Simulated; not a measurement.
# HgAs2O6, PBEsol: a self-consistent calculation at fixed positions

Program: an electronic-structure code (development build), plane waves with its own PAW datasets. The cell is a slab in vacuum. It was generated, and needn't be a real material.

## Input

Lengths are in Å, energies in eV and positions fractional. Keys for the starting density, mixing and convergence are left out.

```yaml
crystal:
  lattice:
    - [5.140777, 0.0, 0.0]
    - [-2.556763, 4.196065, 0.0]
    - [0.0, 0.0, 20.63601215]
  atoms:
    - { symbol: Hg, position: [0.006603, 0.992022, 0.41190129] }
    - { symbol: As, position: [0.35384, 0.701678, 0.53549375] }
    - { symbol: As, position: [0.675991, 0.34933, 0.5349444] }
    - { symbol: O, position: [0.40197, 0.015063, 0.48323566] }
    - { symbol: O, position: [0.014379, 0.391527, 0.48690361] }
    - { symbol: O, position: [0.632289, 0.633886, 0.47960239] }
    - { symbol: O, position: [0.023499, 0.651774, 0.58643373] }
    - { symbol: O, position: [0.645784, 0.027289, 0.58809871] }
    - { symbol: O, position: [0.411079, 0.428662, 0.58803014] }
kpoints:
  mp_grid: { grid: [4, 4, 1], shift: [0.5, 0.5, 0.0] }
magnetization:
  spin_polarized: false
scf:
  occupations: { method: fermi_dirac }
  lower_state_search: "off"
hamiltonian:
  pseudopotentials: { kind: paw }
  xc: pbesol
efield:
  axis: 3
  dipole_correction: true
basis:
  ecutwfc: 420
```

## Result

- Free energy: -26649.9426 eV per cell, -2961.1047 eV per atom (its zero depends on the PAW datasets)
- Energy extrapolated to zero smearing: -26649.8539 eV per cell
- Valence electrons: 86
- k-points at the start of the run: 8
- Spin: not polarised

Electrons near each atom are the smooth valence density's integral over a sphere (radii in Å: Hg 1.40, As 1.40, O 0.95). The spheres may overlap, only waves up to 11 Å⁻¹ are summed, and the values aren't ionic charges.

| Atom | Electrons |
|---|---|
| Hg 1 | 18.34 |
| As 2 | 15.71 |
| As 3 | 15.47 |
| O 4 | 5.75 |
| O 5 | 5.64 |
| O 6 | 5.63 |
| O 7 | 5.55 |
| O 8 | 5.62 |
| O 9 | 5.57 |

Long-wave Fourier components of the smooth valence density, as its integral over the cell times exp(-iG·r), in electrons:

| h k l | d, Å | Re | Im |
|---|---|---|---|
| 0 0 1 | 20.636 | -78.7 | 3.71 |
| 0 0 2 | 10.318 | 59.4 | -7.26 |
| 0 0 3 | 6.879 | -34.4 | 10.3 |
| 0 0 4 | 5.159 | 11.1 | -12.4 |
| 1 0 0 | 4.390 | -1.75 | 1.52 |
| 1 -1 0 | 4.377 | -1.37 | -1.57 |
| 1 0 1 | 4.294 | 2.62 | -13.2 |
| 1 0 -1 | 4.294 | 4.11 | 10.2 |
| 1 -1 1 | 4.282 | 2.23 | -10.5 |
| 1 -1 -1 | 4.282 | 3.96 | 13.3 |
| 0 1 0 | 4.196 | 0.33 | 3.60 |
| 0 0 5 | 4.127 | 4.82 | 13.1 |
| 0 1 1 | 4.112 | 1.01 | -14.5 |
| 0 1 -1 | 4.112 | 1.71 | 7.99 |

This state isn't known to be the ground state.
